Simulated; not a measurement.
# Ir4Ge4Tb2, r2SCAN: a self-consistent calculation at fixed positions

Program: an electronic-structure code (development build), plane waves with its own PAW datasets. The cell is a known structure type with other elements put in, at an estimated volume. It was generated, and needn't be a real material.

## Input

Lengths are in Å, energies in eV and positions fractional. Keys for the starting density, mixing and convergence are left out.

```yaml
crystal:
  lattice:
    - [4.21892614, 0.0, 0.0]
    - [0.0, 4.21892614, 0.0]
    - [0.0, 0.0, 10.03985097]
  atoms:
    - { symbol: Ir, position: [0.0, 0.0, 0.0], spin: 1.0 }
    - { symbol: Ir, position: [0.5, 0.5, 0.0], spin: 1.0 }
    - { symbol: Ge, position: [0.0, 0.5, 0.86], spin: 0.0 }
    - { symbol: Ge, position: [0.5, 0.0, 0.14], spin: 0.0 }
    - { symbol: Tb, position: [0.0, 0.5, 0.26], spin: 6.0 }
    - { symbol: Tb, position: [0.5, 0.0, 0.74], spin: 6.0 }
    - { symbol: Ge, position: [0.0, 0.0, 0.5], spin: 0.0 }
    - { symbol: Ge, position: [0.5, 0.5, 0.5], spin: 0.0 }
    - { symbol: Ir, position: [0.0, 0.5, 0.63], spin: 1.0 }
    - { symbol: Ir, position: [0.5, 0.0, 0.37], spin: 1.0 }
kpoints:
  mp_grid: { grid: [4, 4, 2], shift: [0.5, 0.5, 0.0] }
magnetization:
  spin_polarized: true
scf:
  occupations: { method: gaussian, width: 0.1178 }
hamiltonian:
  pseudopotentials: { kind: paw }
  xc: r2scan
basis:
  ecutwfc: 500
```

## Result

- Free energy: -84928.4915 eV per cell, -8492.8492 eV per atom (its zero depends on the PAW datasets)
- Energy extrapolated to zero smearing: -84928.4701 eV per cell
- Valence electrons: 162
- k-points at the start of the run: 6
- Spin: collinear
- Total spin moment of the cell: about 12.3 μB

Electrons near each atom are the smooth valence density's integral over a sphere (radii in Å: Ir 1.40, Ge 1.40, Tb 1.40). The spheres may overlap, only waves up to 11 Å⁻¹ are summed, and the values aren't ionic charges. The spin moments are the program's own, from other spheres that don't overlap.

| Atom | Electrons | Spin moment, μB |
|---|---|---|
| Ir 1 | 16.06 | 0.02 |
| Ir 2 | 16.06 | 0.02 |
| Ge 3 | 13.55 | 0.00 |
| Ge 4 | 13.55 | 0.00 |
| Tb 5 | 16.66 | 6.01 |
| Tb 6 | 16.66 | 6.01 |
| Ge 7 | 13.43 | -0.01 |
| Ge 8 | 13.43 | -0.01 |
| Ir 9 | 16.42 | 0.01 |
| Ir 10 | 16.42 | 0.01 |

Long-wave Fourier components of the smooth valence density, as its integral over the cell times exp(-iG·r), in electrons:

| h k l | d, Å | Re | Im |
|---|---|---|---|
| 0 0 1 | 10.040 | -1.78 | 0.00 |
| 0 0 2 | 5.020 | 15.1 | 0.00 |
| 0 1 1 | 3.889 | 0.00 | -7.76 |
| 0 1 -1 | 3.889 | 0.00 | 7.76 |
| 1 0 1 | 3.889 | 0.00 | 7.76 |
| 1 0 -1 | 3.889 | 0.00 | -7.76 |
| 0 0 3 | 3.347 | 5.36 | 0.00 |
| 0 1 2 | 3.230 | 0.00 | -1.37 |
| 0 1 -2 | 3.230 | 0.00 | 1.37 |
| 1 0 2 | 3.230 | 0.00 | 1.37 |
| 1 0 -2 | 3.230 | 0.00 | -1.37 |
| 1 1 0 | 2.983 | -22.8 | 0.00 |
| 1 -1 0 | 2.983 | -22.8 | 0.00 |
| 1 1 1 | 2.860 | 2.58 | 0.00 |

This state isn't known to be the ground state. An open f shell has many self-consistent states, and a run often ends in a higher one.
